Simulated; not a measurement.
# Cd2Fe2Na4S8, a composed functional: a self-consistent calculation at fixed positions

Program: an electronic-structure code (development build), plane waves with its own PAW datasets. The cell is a known structure type with other elements put in, at an estimated volume. It was generated, and needn't be a real material.

## Input

Lengths are in Å, energies in eV and positions fractional. Keys for the starting density, mixing and convergence are left out.

```yaml
crystal:
  lattice:
    - [9.06119, 9.196884, 0.0]
    - [4.530595, -4.598442, 0.0]
    - [4.537526, 0.0, -4.564538]
  atoms:
    - { symbol: Cd, position: [0.0027, 0.9946, 0.5] }
    - { symbol: Cd, position: [0.5027, 0.9946, 0.5] }
    - { symbol: Fe, position: [0.127525, 0.74495, 0.0], spin: 4.0 }
    - { symbol: Fe, position: [0.627525, 0.74495, 0.0], spin: 4.0 }
    - { symbol: Na, position: [0.3983, 0.2034, 0.0] }
    - { symbol: Na, position: [0.8983, 0.2034, 0.0] }
    - { symbol: Na, position: [0.26865, 0.4627, 0.5] }
    - { symbol: Na, position: [0.76865, 0.4627, 0.5] }
    - { symbol: S, position: [0.3078, 0.8502, 0.9741] }
    - { symbol: S, position: [0.8078, 0.8502, 0.9741] }
    - { symbol: S, position: [0.0749, 0.3844, 0.0259] }
    - { symbol: S, position: [0.5749, 0.3844, 0.0259] }
    - { symbol: S, position: [0.16675, 0.0803, 0.5618] }
    - { symbol: S, position: [0.66675, 0.0803, 0.5618] }
    - { symbol: S, position: [0.45985, 0.6665, 0.4382] }
    - { symbol: S, position: [0.95985, 0.6665, 0.4382] }
kpoints:
  mp_grid: { grid: [2, 4, 4], shift: [0.0, 0.5, 0.0] }
magnetization:
  spin_polarized: true
scf:
  occupations: { method: fermi_dirac }
hamiltonian:
  pseudopotentials: { kind: paw }
  xc:
    exchange: { pbe: { weight: 1.0, kappa: 0.739, mu: 0.2071 } }
    correlation: { pbe: { weight: 1.0, beta: 0.0482 } }
basis:
  ecutwfc: 420
```

## Result

- Free energy: -38626.4060 eV per cell, -2414.1504 eV per atom (its zero depends on the PAW datasets)
- Energy extrapolated to zero smearing: -38626.3093 eV per cell
- Valence electrons: 156
- k-points at the start of the run: 16
- Spin: collinear
- Total spin moment of the cell: about 8.0 μB

Electrons near each atom are the smooth valence density's integral over a sphere (radii in Å: Cd 1.40, Fe 1.40, Na 1.40, S 1.32). The spheres may overlap, only waves up to 11 Å⁻¹ are summed, and the values aren't ionic charges. The spin moments are the program's own, from other spheres that don't overlap.

| Atom | Electrons | Spin moment, μB |
|---|---|---|
| Cd 1 | 18.91 | 0.02 |
| Cd 2 | 18.91 | 0.02 |
| Fe 3 | 15.41 | 3.15 |
| Fe 4 | 15.41 | 3.15 |
| Na 5 | 8.27 | 0.01 |
| Na 6 | 8.27 | 0.01 |
| Na 7 | 8.40 | 0.01 |
| Na 8 | 8.40 | 0.01 |
| S 9 | 5.31 | 0.08 |
| S 10 | 5.31 | 0.08 |
| S 11 | 5.31 | 0.08 |
| S 12 | 5.31 | 0.08 |
| S 13 | 5.32 | 0.08 |
| S 14 | 5.32 | 0.08 |
| S 15 | 5.32 | 0.08 |
| S 16 | 5.32 | 0.08 |

Long-wave Fourier components of the smooth valence density, as its integral over the cell times exp(-iG·r), in electrons:

| h k l | d, Å | Re | Im |
|---|---|---|---|
| 0 1 1 | 5.273 | -17.6 | 20.3 |
| 2 0 1 | 5.273 | -17.6 | -20.3 |
| 0 1 0 | 5.268 | 24.7 | 15.3 |
| 2 0 0 | 5.268 | 24.7 | -15.3 |
| 2 -1 0 | 4.598 | 8.31 | 0.92 |
| 0 0 1 | 4.564 | -5.07 | 0.00 |
| 2 1 1 | 4.531 | -5.11 | 0.00 |
| 2 -1 1 | 3.240 | -73.8 | 40.0 |
| 2 -1 -1 | 3.240 | -73.8 | 40.0 |
| 0 2 1 | 3.227 | -76.3 | 5.68 |
| 4 0 1 | 3.227 | -76.3 | -5.67 |
| 2 1 2 | 3.218 | 57.1 | 0.00 |
| 2 1 0 | 3.213 | 57.0 | 0.00 |
| 2 -2 -1 | 2.768 | -22.6 | 4.59 |

This state isn't known to be the ground state.
